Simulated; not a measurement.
# DyS2Rb, PBE: a self-consistent calculation at fixed positions

Program: an electronic-structure code (development build), plane waves with its own PAW datasets. The cell is a known structure type with other elements put in, then strained and with its atoms displaced. It was generated, and needn't be a real material.

## Input

Lengths are in Å, energies in eV and positions fractional. Keys for the starting density, mixing and convergence are left out.

```yaml
crystal:
  lattice:
    - [2.121445, 3.516576, 0.012853]
    - [-2.013111, 3.45403, 0.030341]
    - [-0.069467, -2.275967, 7.626832]
  atoms:
    - { symbol: Dy, position: [0.500117, 0.523097, 0.490092] }
    - { symbol: S, position: [0.215012, 0.264784, 0.699254] }
    - { symbol: S, position: [0.774785, 0.766102, 0.309952] }
    - { symbol: Rb, position: [0.000998, 0.014812, 0.997042] }
kpoints:
  mp_grid: { grid: [5, 5, 3], shift: [0.0, 0.0, 0.5] }
magnetization:
  spin_polarized: false
scf:
  occupations: { method: fermi_dirac }
  lower_state_search: "off"
hamiltonian:
  pseudopotentials: { kind: paw }
  xc: pbe
basis:
  ecutwfc: 420
```

## Result

- Free energy: -15679.9827 eV per cell, -3919.9957 eV per atom (its zero depends on the PAW datasets)
- Energy extrapolated to zero smearing: -15679.6003 eV per cell
- Valence electrons: 41
- k-points at the start of the run: 38
- Spin: not polarised

Electrons near each atom are the smooth valence density's integral over a sphere (radii in Å: Dy 1.40, S 1.32, Rb 1.40). The spheres may overlap, only waves up to 11 Å⁻¹ are summed, and the values aren't ionic charges.

| Atom | Electrons |
|---|---|
| Dy 1 | 17.83 |
| S 2 | 5.30 |
| S 3 | 5.38 |
| Rb 4 | 7.48 |

Long-wave Fourier components of the smooth valence density, as the integral over the cell of the density times exp(-iG·r), in electrons:

| h k l | d, Å | Re | Im |
|---|---|---|---|
| 0 0 1 | 7.641 | -14.2 | -0.86 |
| 0 0 2 | 3.820 | 14.0 | 2.35 |
| 1 0 0 | 3.559 | -7.65 | 0.03 |
| 0 1 0 | 3.474 | -8.73 | 1.55 |
| 1 0 -1 | 3.439 | 12.1 | -1.39 |
| 1 1 -1 | 3.438 | -7.53 | 2.22 |
| 1 1 0 | 3.345 | 11.9 | -2.05 |
| 0 1 -1 | 3.341 | 12.0 | -2.92 |
| 1 0 1 | 3.049 | 21.8 | 0.84 |
| 0 1 1 | 3.010 | 21.9 | -2.01 |
| 1 1 -2 | 2.960 | 20.7 | -3.91 |
| 1 0 -2 | 2.835 | -5.83 | 1.57 |
| 1 1 1 | 2.791 | -5.81 | 0.48 |
| 0 1 -2 | 2.767 | -4.87 | 2.59 |

This state isn't known to be the ground state. Spin polarisation was switched off, and a magnetic state may lie much lower.
